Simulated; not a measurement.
# MoF3K, BLYP: a self-consistent calculation at fixed positions

Program: an electronic-structure code (development build), plane waves with its own PAW datasets. The cell is a known structure type with other elements put in, at an estimated volume. It was generated, and needn't be a real material.

## Input

Lengths are in Å, energies in eV and positions fractional. Keys for the starting density, mixing and convergence are left out.

```yaml
crystal:
  lattice:
    - [4.153312, 0.0, 0.0]
    - [0.0, 4.153312, 0.0]
    - [0.0, 0.0, 4.153312]
  atoms:
    - { symbol: Mo, position: [0.5, 0.5, 0.5] }
    - { symbol: F, position: [0.5, 0.5, 0.0] }
    - { symbol: F, position: [0.0, 0.5, 0.5] }
    - { symbol: F, position: [0.5, 0.0, 0.5] }
    - { symbol: K, position: [0.0, 0.0, 0.0] }
kpoints:
  mp_grid: { grid: [4, 4, 4], shift: [0.5, 0.5, 0.5] }
magnetization:
  spin_polarized: false
scf:
  occupations: { method: fermi_dirac, width: 0.0599 }
  lower_state_search: "off"
hamiltonian:
  pseudopotentials: { kind: paw }
  xc: blyp
basis:
  ecutwfc: 420
```

## Result

- Free energy: -8946.1882 eV per cell, -1789.2376 eV per atom (its zero depends on the PAW datasets)
- Energy extrapolated to zero smearing: -8946.1476 eV per cell
- Valence electrons: 44
- k-points at the start of the run: 4
- Spin: not polarised

Electrons near each atom are the smooth valence density's integral over a sphere (radii in Å: Mo 1.40, F 0.96, K 1.40). The spheres may overlap, only waves up to 11 Å⁻¹ are summed, and the values aren't ionic charges.

| Atom | Electrons |
|---|---|
| Mo 1 | 12.94 |
| F 2 | 6.76 |
| F 3 | 6.76 |
| F 4 | 6.76 |
| K 5 | 7.84 |

Long-wave Fourier components of the smooth valence density, as its integral over the cell times exp(-iG·r), in electrons:

| h k l | d, Å | Re | Im |
|---|---|---|---|
| 0 0 1 | 4.153 | -9.86 | 0.00 |
| 0 1 0 | 4.153 | -9.86 | 0.00 |
| 1 0 0 | 4.153 | -9.86 | 0.00 |
| 0 1 1 | 2.937 | 7.15 | 0.00 |
| 0 1 -1 | 2.937 | 7.15 | 0.00 |
| 1 0 1 | 2.937 | 7.15 | 0.00 |
| 1 0 -1 | 2.937 | 7.15 | 0.00 |
| 1 1 0 | 2.937 | 7.15 | 0.00 |
| 1 -1 0 | 2.937 | 7.15 | 0.00 |
| 1 1 1 | 2.398 | 12.1 | 0.00 |
| 1 1 -1 | 2.398 | 12.1 | 0.00 |
| 1 -1 1 | 2.398 | 12.1 | 0.00 |
| 1 -1 -1 | 2.398 | 12.1 | 0.00 |
| 0 0 2 | 2.077 | 20.3 | 0.00 |

This state isn't known to be the ground state.
